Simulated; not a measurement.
# BBaAg2Se4, r2SCANh: a self-consistent calculation at fixed positions

Program: an electronic-structure code (development build), plane waves with its own PAW datasets. The cell is a known structure type with other elements put in, at an estimated volume. It was generated, and needn't be a real material.

## Input

Lengths are in Å, energies in eV and positions fractional. Keys for the starting density, mixing and convergence are left out.

```yaml
crystal:
  lattice:
    - [-3.412692, 3.511814, 3.9905]
    - [3.412692, -3.511814, 3.9905]
    - [3.412692, 3.511814, -3.9905]
  atoms:
    - { symbol: B, position: [0.5, 0.5, 0.0] }
    - { symbol: Ba, position: [0.0, 0.0, 0.0] }
    - { symbol: Ag, position: [0.7092, 0.2092, 0.5] }
    - { symbol: Ag, position: [0.2908, 0.7908, 0.5] }
    - { symbol: Se, position: [0.85125, 0.85325, 0.384] }
    - { symbol: Se, position: [0.46925, 0.46725, 0.616] }
    - { symbol: Se, position: [0.14875, 0.53275, 0.002] }
    - { symbol: Se, position: [0.53075, 0.14675, 0.998] }
kpoints:
  mp_grid: { grid: [2, 2, 3], shift: [0, 0, 0] }
magnetization:
  spin_polarized: false
scf:
  occupations: { method: fermi_dirac, width: 0.0167 }
hamiltonian:
  pseudopotentials: { kind: paw }
  xc: r2scanh
basis:
  ecutwfc: 500
```

## Result

The hybrid ran on the mesh above. Its free energy and density were then corrected to a 4×4×4 mesh, by adding the change that an r2SCAN run showed between the two meshes.

- Free energy: -43244.8139 eV per cell, -5405.6017 eV per atom (its zero depends on the PAW datasets)
- Valence electrons: 115
- k-points at the start of the run: 8
- Spin: not polarised

Electrons near each atom are the smooth valence density's integral over a sphere (radii in Å: B 1.15, Ba 1.40, Ag 1.40, Se 1.40). The spheres may overlap, only waves up to 11 Å⁻¹ are summed, and the values aren't ionic charges.

| Atom | Electrons |
|---|---|
| B 1 | 2.37 |
| Ba 2 | 7.36 |
| Ag 3 | 18.07 |
| Ag 4 | 18.07 |
| Se 5 | 15.08 |
| Se 6 | 15.09 |
| Se 7 | 15.09 |
| Se 8 | 15.08 |

Long-wave Fourier components of the smooth valence density, as its integral over the cell times exp(-iG·r), in electrons:

| h k l | d, Å | Re | Im |
|---|---|---|---|
| 0 1 -1 | 5.273 | -14.6 | 0.00 |
| 1 0 0 | 5.273 | -14.6 | 0.00 |
| 0 1 0 | 5.187 | 2.30 | 0.00 |
| 1 0 -1 | 5.187 | 2.30 | 0.00 |
| 0 0 1 | 4.895 | -16.8 | 0.00 |
| 1 -1 0 | 4.895 | -16.8 | 0.00 |
| 1 1 -1 | 3.990 | -40.7 | 0.00 |
| 1 -1 1 | 3.512 | -1.50 | 0.00 |
| 1 -1 -1 | 3.413 | -2.46 | 0.00 |
| 0 2 -1 | 3.093 | 24.9 | -35.0 |
| 1 1 0 | 3.093 | 24.9 | 35.0 |
| 1 1 -2 | 3.093 | 24.9 | 35.0 |
| 2 0 -1 | 3.093 | 24.9 | -35.0 |
| 0 1 -2 | 2.908 | 14.2 | -22.9 |

This state isn't known to be the ground state.
